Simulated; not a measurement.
# HgSnRe2S4, a composed functional: a self-consistent calculation at fixed positions

Program: an electronic-structure code (development build), plane waves with its own PAW datasets. The cell is a known structure type with other elements put in, then strained and with its atoms displaced. It was generated, and needn't be a real material.

## Input

Lengths are in Å, energies in eV and positions fractional. Keys for the starting density, mixing and convergence are left out.

```yaml
crystal:
  lattice:
    - [0.064731, 5.64111, 0.072669]
    - [5.702183, 0.064731, -0.026137]
    - [2.908893, 2.782202, -5.288887]
  atoms:
    - { symbol: Hg, position: [0.958623, 0.973075, 0.032437] }
    - { symbol: Sn, position: [0.49162, 0.493225, 0.998066] }
    - { symbol: Re, position: [0.24409, 0.708432, 0.505243] }
    - { symbol: Re, position: [0.8125, 0.250799, 0.479721] }
    - { symbol: S, position: [0.593595, 0.566842, 0.276137] }
    - { symbol: S, position: [0.404272, 0.911695, 0.708069] }
    - { symbol: S, position: [0.119555, 0.087452, 0.288542] }
    - { symbol: S, position: [0.875928, 0.387957, 0.763344] }
kpoints:
  mp_grid: { grid: [4, 4, 4], shift: [0.0, 0.5, 0.5] }
magnetization:
  spin_polarized: false
scf:
  occupations: { method: fermi_dirac, width: 0.0327 }
  lower_state_search: "off"
hamiltonian:
  pseudopotentials: { kind: paw }
  xc: { exchange: r2scan, correlation: pbesol }
basis:
  ecutwfc: 500
```

## Result

- Free energy: -45307.2544 eV per cell, -5663.4068 eV per atom (its zero depends on the PAW datasets)
- Energy extrapolated to zero smearing: -45307.2418 eV per cell
- Valence electrons: 88
- k-points at the start of the run: 32
- Spin: not polarised

Electrons near each atom are the smooth valence density's integral over a sphere (radii in Å: Hg 1.40, Sn 1.40, Re 1.40, S 1.32). The spheres may overlap, only waves up to 11 Å⁻¹ are summed, and the values aren't ionic charges.

| Atom | Electrons |
|---|---|
| Hg 1 | 18.66 |
| Sn 2 | 12.43 |
| Re 3 | 13.79 |
| Re 4 | 13.76 |
| S 5 | 5.71 |
| S 6 | 5.43 |
| S 7 | 5.87 |
| S 8 | 5.77 |

Long-wave Fourier components of the smooth valence density, as its integral over the cell times exp(-iG·r), in electrons:

| h k l | d, Å | Re | Im |
|---|---|---|---|
| 0 0 1 | 5.311 | 0.97 | -4.42 |
| 0 1 1 | 5.044 | 5.39 | -0.92 |
| 1 0 0 | 5.035 | 9.09 | 2.78 |
| 0 1 0 | 5.003 | 2.30 | 0.91 |
| 1 0 1 | 4.927 | 2.20 | 1.88 |
| 1 1 1 | 4.056 | 4.47 | 1.68 |
| 1 -1 0 | 3.964 | 4.76 | 5.93 |
| 1 1 0 | 3.242 | 38.3 | -5.39 |
| 1 -1 -1 | 3.216 | 37.6 | 9.31 |
| 1 1 2 | 3.205 | 39.2 | 13.5 |
| 1 -1 1 | 3.139 | 36.6 | -16.4 |
| 1 0 -1 | 3.035 | -0.30 | 7.11 |
| 0 1 2 | 3.021 | 6.23 | -3.93 |
| 0 1 -1 | 2.994 | 6.06 | 3.82 |

This state isn't known to be the ground state.
